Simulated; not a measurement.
# Ho2As3AlIn2K4, PBE: a self-consistent calculation at fixed positions

Program: an electronic-structure code (development build), plane waves with its own PAW datasets. The cell is a crystal's, with a point defect. It was generated, and needn't be a real material.

## Input

Lengths are in Å, energies in eV and positions fractional. Keys for the starting density, mixing and convergence are left out.

```yaml
crystal:
  lattice:
    - [-0.045346, 0.097482, 6.753104]
    - [6.986269, 0.007436, -0.045266]
    - [3.524203, 7.79539, -3.289327]
  atoms:
    - { symbol: Ho, position: [0.238739, 0.992916, 0.007848] }
    - { symbol: Ho, position: [0.754858, 0.006019, 0.009202] }
    - { symbol: As, position: [0.604031, 0.621049, 0.211674] }
    - { symbol: As, position: [0.381887, 0.395581, 0.7756] }
    - { symbol: As, position: [0.905325, 0.783357, 0.821474] }
    - { symbol: Al, position: [0.102712, 0.18505, 0.20675] }
    - { symbol: In, position: [0.749008, 0.481046, 0.016603] }
    - { symbol: In, position: [0.270553, 0.449345, 0.042624] }
    - { symbol: K, position: [0.833662, 0.416288, 0.632184] }
    - { symbol: K, position: [0.161369, 0.544757, 0.34999] }
    - { symbol: K, position: [0.694678, 0.05568, 0.328586] }
    - { symbol: K, position: [0.310535, 0.954695, 0.64245] }
kpoints:
  mp_grid: { grid: [3, 3, 3], shift: [0.0, 0.5, 0.5] }
magnetization:
  spin_polarized: false
scf:
  occupations: { method: fermi_dirac }
  lower_state_search: "off"
hamiltonian:
  pseudopotentials: { kind: paw }
  xc: pbe
basis:
  ecutwfc: 420
```

## Result

- Free energy: -55090.5654 eV per cell, -4590.8804 eV per atom (its zero depends on the PAW datasets)
- Energy extrapolated to zero smearing: -55089.8400 eV per cell
- Valence electrons: 152
- k-points at the start of the run: 14
- Spin: not polarised

Electrons near each atom are the smooth valence density's integral over a sphere (radii in Å: Ho 1.40, As 1.40, Al 1.40, In 1.40, K 1.40). The spheres may overlap, only waves up to 11 Å⁻¹ are summed, and the values aren't ionic charges.

| Atom | Electrons |
|---|---|
| Ho 1 | 18.98 |
| Ho 2 | 18.99 |
| As 3 | 14.05 |
| As 4 | 13.94 |
| As 5 | 14.00 |
| Al 6 | 2.20 |
| In 7 | 11.51 |
| In 8 | 11.53 |
| K 9 | 7.84 |
| K 10 | 7.87 |
| K 11 | 7.87 |
| K 12 | 7.84 |

Long-wave Fourier components of the smooth valence density, as its integral over the cell times exp(-iG·r), in electrons:

| h k l | d, Å | Re | Im |
|---|---|---|---|
| 0 0 1 | 7.838 | 55.4 | 2.71 |
| 0 1 1 | 6.387 | 16.7 | 5.80 |
| 0 1 0 | 6.375 | -1.17 | 5.44 |
| 1 0 0 | 6.265 | -4.96 | 5.65 |
| 1 0 -1 | 6.137 | -9.30 | -4.59 |
| 1 -1 -1 | 4.887 | -0.96 | -10.1 |
| 1 1 0 | 4.823 | -0.95 | 9.79 |
| 1 0 1 | 4.190 | 8.17 | 12.3 |
| 0 1 2 | 4.189 | 21.4 | -5.25 |
| 1 -1 0 | 4.183 | 19.2 | -5.28 |
| 0 1 -1 | 4.179 | 9.79 | -0.13 |
| 1 1 1 | 4.148 | -10.5 | 2.35 |
| 1 -1 -2 | 4.112 | -14.5 | -5.87 |
| 1 0 -2 | 4.076 | 13.0 | -11.7 |

This state isn't known to be the ground state.
